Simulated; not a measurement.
# PrCo2SiC, PBE: a self-consistent calculation at fixed positions

Program: an electronic-structure code (development build), plane waves with its own PAW datasets. The cell is a crystal's, with a point defect. It was generated, and needn't be a real material.

## Input

Lengths are in Å, energies in eV and positions fractional. Keys for the starting density, mixing and convergence are left out.

```yaml
crystal:
  lattice:
    - [-1.981248, 2.96873, 4.45358]
    - [4.233818, 0.037421, 0.095397]
    - [2.038335, 3.132552, -4.539445]
  atoms:
    - { symbol: Pr, position: [0.670405, 0.180664, 0.338841] }
    - { symbol: Co, position: [0.783636, 0.507579, 0.76545] }
    - { symbol: Co, position: [0.198929, 0.506827, 0.209123] }
    - { symbol: Si, position: [0.982058, 0.993311, 0.995569] }
    - { symbol: C, position: [0.507601, 0.497026, 0.491581] }
kpoints:
  mp_grid: { grid: [4, 5, 4], shift: [0.0, 0.0, 0.5] }
magnetization:
  spin_polarized: false
scf:
  occupations: { method: fermi_dirac }
  lower_state_search: "off"
hamiltonian:
  pseudopotentials: { kind: paw }
  xc: pbe
basis:
  ecutwfc: 420
```

## Result

- Free energy: -18071.6279 eV per cell, -3614.3256 eV per atom (its zero depends on the PAW datasets)
- Energy extrapolated to zero smearing: -18071.3738 eV per cell
- Valence electrons: 55
- k-points at the start of the run: 40
- Spin: not polarised

Electrons near each atom are the smooth valence density's integral over a sphere (radii in Å: Pr 1.40, Co 1.39, Si 1.40, C 1.06). The spheres may overlap, only waves up to 11 Å⁻¹ are summed, and the values aren't ionic charges.

| Atom | Electrons |
|---|---|
| Pr 1 | 10.36 |
| Co 2 | 17.12 |
| Co 3 | 16.88 |
| Si 4 | 3.17 |
| C 5 | 4.01 |

Long-wave Fourier components of the smooth valence density, as its integral over the cell times exp(-iG·r), in electrons:

| h k l | d, Å | Re | Im |
|---|---|---|---|
| 0 0 1 | 5.131 | -0.44 | -7.48 |
| 1 0 0 | 4.997 | 2.69 | 8.82 |
| 1 0 -1 | 4.539 | 30.7 | -8.30 |
| 0 1 0 | 3.904 | -26.0 | -5.48 |
| 1 -1 -1 | 3.768 | -24.5 | -5.96 |
| 0 1 1 | 3.507 | -7.32 | 0.98 |
| 1 -1 0 | 3.445 | -9.50 | -1.23 |
| 1 0 1 | 3.049 | -13.6 | -3.32 |
| 0 1 -1 | 2.818 | 1.67 | 4.68 |
| 1 1 0 | 2.805 | -0.34 | 4.03 |
| 1 -1 -2 | 2.746 | 2.60 | 4.21 |
| 1 0 -2 | 2.742 | 5.66 | 0.57 |
| 2 0 -1 | 2.680 | 11.6 | 0.81 |
| 2 -1 -1 | 2.675 | -3.34 | 3.30 |

This state isn't known to be the ground state.
